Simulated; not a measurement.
# Ba3Cr2O8, RPBE +U: a self-consistent calculation at fixed positions

Program: an electronic-structure code (development build), plane waves with its own PAW datasets. The cell is a slab in vacuum. It was generated, and needn't be a real material.

## Input

Lengths are in Å, energies in eV and positions fractional. Keys for the starting density, mixing and convergence are left out.

```yaml
crystal:
  lattice:
    - [5.755123, 0.0, 0.0]
    - [-2.893498, -4.912083, 0.0]
    - [0.0, 0.0, 22.89079725]
  atoms:
    - { symbol: Ba, position: [0.268921, 0.662624, 0.62097105] }
    - { symbol: Ba, position: [0.93697, 0.019922, 0.51000368] }
    - { symbol: Ba, position: [0.267376, 0.705043, 0.43450372] }
    - { symbol: Cr, position: [0.581078, 0.357876, 0.37132826], spin: 3.0 }
    - { symbol: Cr, position: [0.59331, 0.372318, 0.56060361], spin: 3.0 }
    - { symbol: O, position: [0.452096, 0.54958, 0.52066017] }
    - { symbol: O, position: [0.919762, 0.568324, 0.53108272] }
    - { symbol: O, position: [0.46229, 0.045798, 0.52280795] }
    - { symbol: O, position: [0.78517, 0.244041, 0.40897539] }
    - { symbol: O, position: [0.837813, 0.726777, 0.40904074] }
    - { symbol: O, position: [0.261939, 0.187356, 0.40686399] }
    - { symbol: O, position: [0.940648, 0.035151, 0.61716267] }
    - { symbol: O, position: [0.636815, 0.36679, 0.62867174] }
kpoints:
  mp_grid: { grid: [4, 4, 1], shift: [0.0, 0.0, 0.0] }
magnetization:
  spin_polarized: true
scf:
  occupations: { method: fermi_dirac }
hamiltonian:
  pseudopotentials: { kind: paw }
  xc: rpbe
  hubbard:
    projectors: all-electron-ortho-atomic
    sites: [{ species: Cr, l: d, u_eff: 6.58 }]
efield:
  axis: 3
  dipole_correction: true
  amplitude: -0.288
basis:
  ecutwfc: 420
```

## Result

- Free energy: -29188.6211 eV per cell, -2245.2785 eV per atom (its zero depends on the PAW datasets)
- Energy extrapolated to zero smearing: -29188.5451 eV per cell
- Valence electrons: 106
- k-points at the start of the run: 10
- Spin: collinear
- Total spin moment of the cell: about 2.0 μB

Electrons near each atom are the smooth valence density's integral over a sphere (radii in Å: Ba 1.40, Cr 1.40, O 0.95). The spheres may overlap, only waves up to 11 Å⁻¹ are summed, and the values aren't ionic charges. The spin moments are the program's own, from other spheres that don't overlap.

| Atom | Electrons | Spin moment, μB |
|---|---|---|
| Ba 1 | 7.32 | 0.00 |
| Ba 2 | 7.44 | -0.03 |
| Ba 3 | 7.41 | 0.00 |
| Cr 4 | 13.88 | 2.46 |
| Cr 5 | 15.62 | 1.11 |
| O 6 | 5.66 | -0.14 |
| O 7 | 5.69 | -0.11 |
| O 8 | 5.63 | -0.17 |
| O 9 | 5.54 | -0.53 |
| O 10 | 5.46 | -0.66 |
| O 11 | 5.58 | -0.46 |
| O 12 | 5.40 | -0.65 |
| O 13 | 5.76 | -0.15 |

Long-wave Fourier components of the smooth valence density, as its integral over the cell times exp(-iG·r), in electrons:

| h k l | d, Å | Re | Im |
|---|---|---|---|
| 0 0 1 | 22.891 | -89.6 | -0.02 |
| 0 0 2 | 11.445 | 49.5 | -0.49 |
| 0 0 3 | 7.630 | -6.10 | 2.33 |
| 0 0 4 | 5.723 | -21.2 | -6.33 |
| 1 -1 0 | 4.973 | 3.04 | -24.3 |
| 1 0 0 | 4.959 | -15.7 | 12.6 |
| 0 1 0 | 4.912 | -15.5 | -14.8 |
| 1 -1 1 | 4.859 | -8.20 | 17.9 |
| 1 -1 -1 | 4.859 | 3.15 | 21.0 |
| 1 0 1 | 4.846 | 13.6 | -7.86 |
| 1 0 -1 | 4.846 | 11.3 | -12.2 |
| 0 1 1 | 4.803 | 8.09 | 11.3 |
| 0 1 -1 | 4.803 | 16.2 | 10.6 |
| 0 0 5 | 4.578 | 24.9 | 12.5 |

This state isn't known to be the ground state.
